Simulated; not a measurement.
# Fe2Al4O8, PBE +U: a self-consistent calculation at fixed positions

Program: an electronic-structure code (development build), plane waves with its own PAW datasets. The cell matches entry 9000939 of the Crystallography Open Database, at 1.013 times its volume per atom.

## Input

Lengths are in Å, energies in eV and positions fractional. Keys for the starting density, mixing and convergence are left out.

```yaml
crystal:
  lattice:
    - [0.0, 4.09502017, 4.09502017]
    - [4.09502017, 0.0, 4.09502017]
    - [4.09502017, 4.09502017, 0.0]
  atoms:
    - { symbol: Fe, position: [0.125, 0.125, 0.125], spin: 4.0 }
    - { symbol: Fe, position: [0.875, 0.875, 0.875], spin: -4.0 }
    - { symbol: Al, position: [0.5, 0.5, 0.5], spin: 0.0 }
    - { symbol: Al, position: [0.0, 0.5, 0.5], spin: 0.0 }
    - { symbol: Al, position: [0.5, 0.5, 0.0], spin: 0.0 }
    - { symbol: Al, position: [0.5, 0.0, 0.5], spin: 0.0 }
    - { symbol: O, position: [0.2633, 0.2633, 0.2633], spin: 0.0 }
    - { symbol: O, position: [0.2899, 0.7367, 0.7367], spin: 0.0 }
    - { symbol: O, position: [0.2633, 0.2633, 0.7101], spin: 0.0 }
    - { symbol: O, position: [0.7367, 0.2899, 0.7367], spin: 0.0 }
    - { symbol: O, position: [0.7101, 0.2633, 0.2633], spin: 0.0 }
    - { symbol: O, position: [0.7367, 0.7367, 0.7367], spin: 0.0 }
    - { symbol: O, position: [0.2633, 0.7101, 0.2633], spin: 0.0 }
    - { symbol: O, position: [0.7367, 0.7367, 0.2899], spin: 0.0 }
  symmetry: { detect: false, time_reversal: true }
kpoints:
  mp_grid: { grid: [4, 4, 4], shift: [0.0, 0.0, 0.0] }
magnetization:
  spin_polarized: true
scf:
  occupations: { method: cold, width: 0.0337 }
  lower_state_search: "off"
hamiltonian:
  pseudopotentials: { kind: paw }
  xc: pbe
  hubbard:
    projectors: all-electron-ortho-atomic
    sites: [{ species: Fe, l: d, u_eff: 3.54 }]
basis:
  ecutwfc: 420
```

## Result

- Free energy: -15662.4443 eV per cell, -1118.7460 eV per atom (its zero depends on the PAW datasets)
- Energy extrapolated to zero smearing: -15662.4443 eV per cell
- Valence electrons: 92
- k-points at the start of the run: 36
- Spin: collinear
- Total spin moment of the cell: about 0.0 μB

Electrons near each atom are the smooth valence density's integral over a sphere (radii in Å: Fe 1.40, Al 1.40, O 0.95). The spheres may overlap, only waves up to 11 Å⁻¹ are summed, and the values aren't ionic charges. The spin moments are the program's own, from other spheres that don't overlap.

| Atom | Electrons | Spin moment, μB |
|---|---|---|
| Fe 1 | 15.84 | 3.24 |
| Fe 2 | 15.84 | -3.24 |
| Al 3 | 3.54 | 0.00 |
| Al 4 | 3.54 | 0.00 |
| Al 5 | 3.54 | 0.00 |
| Al 6 | 3.54 | 0.00 |
| O 7 | 5.85 | 0.04 |
| O 8 | 5.85 | -0.04 |
| O 9 | 5.85 | 0.04 |
| O 10 | 5.85 | -0.04 |
| O 11 | 5.85 | 0.04 |
| O 12 | 5.85 | -0.04 |
| O 13 | 5.85 | 0.04 |
| O 14 | 5.85 | -0.04 |

Long-wave Fourier components of the smooth valence density, as its integral over the cell times exp(-iG·r), in electrons:

| h k l | d, Å | Re | Im |
|---|---|---|---|
| 0 0 1 | 4.729 | 10.9 | 0.00 |
| 0 1 0 | 4.729 | 10.9 | 0.00 |
| 1 0 0 | 4.729 | 10.9 | 0.00 |
| 1 1 1 | 4.729 | -10.9 | 0.00 |
| 0 1 -1 | 2.896 | 23.1 | 0.00 |
| 1 0 -1 | 2.896 | 23.3 | 0.00 |
| 1 1 2 | 2.896 | -23.3 | 0.00 |
| 1 2 1 | 2.896 | -23.3 | 0.00 |
| 1 -1 0 | 2.896 | 23.3 | 0.00 |
| 2 1 1 | 2.896 | -23.1 | 0.00 |
| 0 1 2 | 2.469 | -13.3 | 0.00 |
| 0 2 1 | 2.469 | -13.3 | 0.00 |
| 1 0 2 | 2.469 | -13.1 | 0.00 |
| 1 1 -1 | 2.469 | 13.1 | 0.00 |

This state isn't known to be the ground state.
